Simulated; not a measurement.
# Os2As4, a composed functional: a self-consistent calculation at fixed positions

Program: an electronic-structure code (development build), plane waves with its own PAW datasets. The cell matches entry 9009917 of the Crystallography Open Database, at 0.992 times its volume per atom.

## Input

Lengths are in Å, energies in eV and positions fractional. Keys for the starting density, mixing and convergence are left out.

```yaml
crystal:
  lattice:
    - [5.39630295, 0.0, 0.0]
    - [0.0, 6.1726167, 0.0]
    - [0.0, 0.0, 3.00423947]
  atoms:
    - { symbol: Os, position: [0.0, 0.0, 0.0] }
    - { symbol: Os, position: [0.5, 0.5, 0.5] }
    - { symbol: As, position: [0.1701, 0.3671, 0.0] }
    - { symbol: As, position: [0.8299, 0.6329, 0.0] }
    - { symbol: As, position: [0.6701, 0.1329, 0.5] }
    - { symbol: As, position: [0.3299, 0.8671, 0.5] }
kpoints:
  mp_grid: { grid: [4, 3, 6], shift: [0.5, 0.5, 0.5] }
magnetization:
  spin_polarized: false
scf:
  occupations: { method: fermi_dirac }
  lower_state_search: "off"
hamiltonian:
  pseudopotentials: { kind: paw }
  xc:
    exchange: { pbe: { weight: 1.0, kappa: 1.029, mu: 0.1163 } }
    correlation: pbe
basis:
  ecutwfc: 420
```

## Result

- Free energy: -41669.5395 eV per cell, -6944.9233 eV per atom (its zero depends on the PAW datasets)
- Energy extrapolated to zero smearing: -41669.5375 eV per cell
- Valence electrons: 92
- k-points at the start of the run: 12
- Spin: not polarised

Electrons near each atom are the smooth valence density's integral over a sphere (radii in Å: Os 1.40, As 1.40). The spheres may overlap, only waves up to 11 Å⁻¹ are summed, and the values aren't ionic charges.

| Atom | Electrons |
|---|---|
| Os 1 | 15.18 |
| Os 2 | 15.18 |
| As 3 | 14.40 |
| As 4 | 14.40 |
| As 5 | 14.40 |
| As 6 | 14.40 |

Long-wave Fourier components of the smooth valence density, as its integral over the cell times exp(-iG·r), in electrons:

| h k l | d, Å | Re | Im |
|---|---|---|---|
| 1 1 0 | 4.063 | 7.99 | 0.00 |
| 1 -1 0 | 4.063 | 7.99 | 0.00 |
| 0 2 0 | 3.086 | 14.5 | 0.00 |
| 0 1 1 | 2.701 | -8.79 | 0.00 |
| 0 1 -1 | 2.701 | -8.79 | 0.00 |
| 2 0 0 | 2.698 | -3.92 | 0.00 |
| 1 2 0 | 2.679 | 32.1 | 0.00 |
| 1 -2 0 | 2.679 | -32.1 | 0.00 |
| 1 0 1 | 2.625 | 33.3 | 0.00 |
| 1 0 -1 | 2.625 | 33.3 | 0.00 |
| 2 1 0 | 2.472 | -21.7 | 0.00 |
| 2 -1 0 | 2.472 | 21.7 | 0.00 |
| 1 1 1 | 2.416 | -22.1 | 0.00 |
| 1 1 -1 | 2.416 | -22.1 | 0.00 |

This state isn't known to be the ground state.
